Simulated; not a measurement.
# GdB2Ru3, a composed functional: a self-consistent calculation at fixed positions

Program: an electronic-structure code (development build), plane waves with its own PAW datasets. The cell matches entry 4331424 of the Crystallography Open Database, at 0.987 times its volume per atom.

## Input

Lengths are in Å, energies in eV and positions fractional. Keys for the starting density, mixing and convergence are left out.

```yaml
crystal:
  lattice:
    - [5.468987, 0.0, 0.0]
    - [-2.734494, 4.736284, 0.0]
    - [0.0, 0.0, 3.010781]
  atoms:
    - { symbol: Gd, position: [0.0, 0.0, 0.0], spin: 7.0 }
    - { symbol: B, position: [0.3333, 0.6667, 0.0] }
    - { symbol: B, position: [0.6666, 0.3333, 0.0] }
    - { symbol: Ru, position: [0.5, 0.0, 0.5], spin: 2.0 }
    - { symbol: Ru, position: [0.5, 0.5, 0.5], spin: 2.0 }
    - { symbol: Ru, position: [0.0, 0.5, 0.5], spin: 2.0 }
kpoints:
  mp_grid: { grid: [4, 4, 6], shift: [0.0, 0.0, 0.0] }
magnetization:
  spin_polarized: true
scf:
  occupations: { method: fermi_dirac, width: 0.0574 }
hamiltonian:
  pseudopotentials: { kind: paw }
  xc:
    exchange: { pbe: { weight: 1.0, kappa: 0.769, mu: 0.1719 } }
    correlation: lyp
basis:
  ecutwfc: 420
```

## Result

- Free energy: -27100.4726 eV per cell, -4516.7454 eV per atom (its zero depends on the PAW datasets)
- Energy extrapolated to zero smearing: -27100.4513 eV per cell
- Valence electrons: 72
- k-points at the start of the run: 28
- Spin: collinear
- Total spin moment of the cell: about 6.8 μB

Electrons near each atom are the smooth valence density's integral over a sphere (radii in Å: Gd 1.40, B 1.15, Ru 1.40). The spheres may overlap, only waves up to 11 Å⁻¹ are summed, and the values aren't ionic charges. The spin moments are the program's own, from other spheres that don't overlap.

| Atom | Electrons | Spin moment, μB |
|---|---|---|
| Gd 1 | 15.89 | 6.93 |
| B 2 | 3.22 | 0.00 |
| B 3 | 3.22 | 0.00 |
| Ru 4 | 15.57 | -0.07 |
| Ru 5 | 15.57 | -0.07 |
| Ru 6 | 15.57 | -0.07 |

Long-wave Fourier components of the smooth valence density, as its integral over the cell times exp(-iG·r), in electrons:

| h k l | d, Å | Re | Im |
|---|---|---|---|
| 0 1 0 | 4.736 | -1.11 | 0.00 |
| 1 0 0 | 4.736 | -1.11 | 0.00 |
| 1 -1 0 | 4.736 | -1.11 | 0.00 |
| 0 0 1 | 3.011 | -15.8 | 0.00 |
| 1 1 0 | 2.735 | 2.95 | 0.00 |
| 1 -2 0 | 2.735 | 2.95 | 0.00 |
| 2 -1 0 | 2.735 | 2.95 | 0.00 |
| 0 1 1 | 2.541 | 15.9 | 0.00 |
| 0 1 -1 | 2.541 | 15.9 | 0.00 |
| 1 0 1 | 2.541 | 15.9 | 0.00 |
| 1 0 -1 | 2.541 | 15.9 | 0.00 |
| 1 -1 1 | 2.541 | 15.9 | 0.00 |
| 1 -1 -1 | 2.541 | 15.9 | 0.00 |
| 0 2 0 | 2.368 | 29.5 | 0.00 |

This state isn't known to be the ground state.
